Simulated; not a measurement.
# FeCd2Au, PBE: a self-consistent calculation at fixed positions

Program: an electronic-structure code (development build), plane waves with its own PAW datasets. The cell is a known structure type with other elements put in, then strained and with its atoms displaced. It was generated, and needn't be a real material.

## Input

Lengths are in Å, energies in eV and positions fractional. Keys for the starting density, mixing and convergence are left out.

```yaml
crystal:
  lattice:
    - [-0.035734, 3.150556, 3.200938]
    - [3.16572, -0.015109, 3.180312]
    - [3.163447, 3.127657, -0.012836]
  atoms:
    - { symbol: Fe, position: [0.022234, 0.995104, 0.990225] }
    - { symbol: Cd, position: [0.249741, 0.211192, 0.279024] }
    - { symbol: Cd, position: [0.767398, 0.682237, 0.751738] }
    - { symbol: Au, position: [0.516838, 0.548683, 0.477405] }
kpoints:
  mp_grid: { grid: [5, 5, 5], shift: [0.0, 0.0, 0.0] }
magnetization:
  spin_polarized: false
scf:
  occupations: { method: fermi_dirac }
  lower_state_search: "off"
hamiltonian:
  pseudopotentials: { kind: paw }
  xc: pbe
basis:
  ecutwfc: 420
```

## Result

- Free energy: -34136.0540 eV per cell, -8534.0135 eV per atom (its zero depends on the PAW datasets)
- Energy extrapolated to zero smearing: -34135.9612 eV per cell
- Valence electrons: 75
- k-points at the start of the run: 63
- Spin: not polarised

Electrons near each atom are the smooth valence density's integral over a sphere (radii in Å: Fe 1.40, Cd 1.40, Au 1.40). The spheres may overlap, only waves up to 11 Å⁻¹ are summed, and the values aren't ionic charges.

| Atom | Electrons |
|---|---|
| Fe 1 | 15.54 |
| Cd 2 | 19.10 |
| Cd 3 | 19.13 |
| Au 4 | 18.13 |

Long-wave Fourier components of the smooth valence density, as its integral over the cell times exp(-iG·r), in electrons:

| h k l | d, Å | Re | Im |
|---|---|---|---|
| 1 0 0 | 3.697 | 0.68 | -0.42 |
| 0 1 0 | 3.665 | -2.89 | 3.58 |
| 0 0 1 | 3.661 | -3.38 | -0.89 |
| 1 1 1 | 3.642 | 3.16 | 3.68 |
| 1 1 0 | 3.197 | -3.80 | -14.1 |
| 0 1 1 | 3.182 | -2.81 | -7.43 |
| 1 0 1 | 3.147 | -3.51 | 3.69 |
| 1 0 -1 | 2.267 | 38.5 | -3.08 |
| 1 -1 0 | 2.251 | 36.8 | -7.80 |
| 2 1 1 | 2.245 | 37.8 | -2.11 |
| 1 2 1 | 2.244 | 34.2 | 5.44 |
| 0 1 -1 | 2.240 | 35.9 | 4.84 |
| 1 1 2 | 2.224 | 37.8 | 0.85 |
| 2 1 0 | 1.933 | 1.83 | 1.19 |

This state isn't known to be the ground state.
